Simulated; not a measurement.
# Nb3Si6, r2SCAN: a self-consistent calculation at fixed positions

Program: an electronic-structure code (development build), plane waves with its own PAW datasets. The cell is a known structure type with other elements put in, at an estimated volume. It was generated, and needn't be a real material.

## Input

Lengths are in Å, energies in eV and positions fractional. Keys for the starting density, mixing and convergence are left out.

```yaml
crystal:
  lattice:
    - [2.43078, 4.210233, 0.0]
    - [-2.43078, 4.210233, 0.0]
    - [0.0, 0.0, 6.638389]
  atoms:
    - { symbol: Nb, position: [0.5, 0.5, 0.5] }
    - { symbol: Nb, position: [0.5, 0.0, 0.83333] }
    - { symbol: Nb, position: [0.0, 0.5, 0.16667] }
    - { symbol: Si, position: [0.16667, 0.16667, 0.5] }
    - { symbol: Si, position: [0.83333, 0.33334, 0.83333] }
    - { symbol: Si, position: [0.66666, 0.16667, 0.16667] }
    - { symbol: Si, position: [0.83333, 0.83333, 0.5] }
    - { symbol: Si, position: [0.16667, 0.66666, 0.83333] }
    - { symbol: Si, position: [0.33334, 0.83333, 0.16667] }
kpoints:
  mp_grid: { grid: [4, 4, 3], shift: [0.0, 0.0, 0.5] }
magnetization:
  spin_polarized: false
scf:
  occupations: { method: fermi_dirac, width: 0.0192 }
  lower_state_search: "off"
hamiltonian:
  pseudopotentials: { kind: paw }
  xc: r2scan
basis:
  ecutwfc: 500
```

## Result

- Free energy: -17529.9211 eV per cell, -1947.7690 eV per atom (its zero depends on the PAW datasets)
- Energy extrapolated to zero smearing: -17529.9184 eV per cell
- Valence electrons: 63
- k-points at the start of the run: 8
- Spin: not polarised

Electrons near each atom are the smooth valence density's integral over a sphere (radii in Å: Nb 1.40, Si 1.40). The spheres may overlap, only waves up to 11 Å⁻¹ are summed, and the values aren't ionic charges.

| Atom | Electrons |
|---|---|
| Nb 1 | 11.52 |
| Nb 2 | 11.52 |
| Nb 3 | 11.52 |
| Si 4 | 3.55 |
| Si 5 | 3.55 |
| Si 6 | 3.55 |
| Si 7 | 3.55 |
| Si 8 | 3.55 |
| Si 9 | 3.55 |

Long-wave Fourier components of the smooth valence density, as its integral over the cell times exp(-iG·r), in electrons:

| h k l | d, Å | Re | Im |
|---|---|---|---|
| 0 1 0 | 4.210 | -7.01 | 0.00 |
| 1 0 0 | 4.210 | -7.01 | 0.00 |
| 1 1 0 | 4.210 | -7.01 | 0.00 |
| 1 0 1 | 3.555 | 6.48 | -11.2 |
| 1 0 -1 | 3.555 | 6.48 | 11.2 |
| 0 1 1 | 3.555 | 6.48 | 11.2 |
| 0 1 -1 | 3.555 | 6.48 | -11.2 |
| 1 1 1 | 3.555 | -13.0 | 0.00 |
| 1 1 -1 | 3.555 | -13.0 | 0.00 |
| 0 1 2 | 2.607 | -5.04 | 8.73 |
| 0 1 -2 | 2.607 | -5.04 | -8.73 |
| 1 0 2 | 2.607 | -5.04 | -8.73 |
| 1 0 -2 | 2.607 | -5.04 | 8.73 |
| 1 1 2 | 2.607 | 10.1 | 0.00 |

This state isn't known to be the ground state.
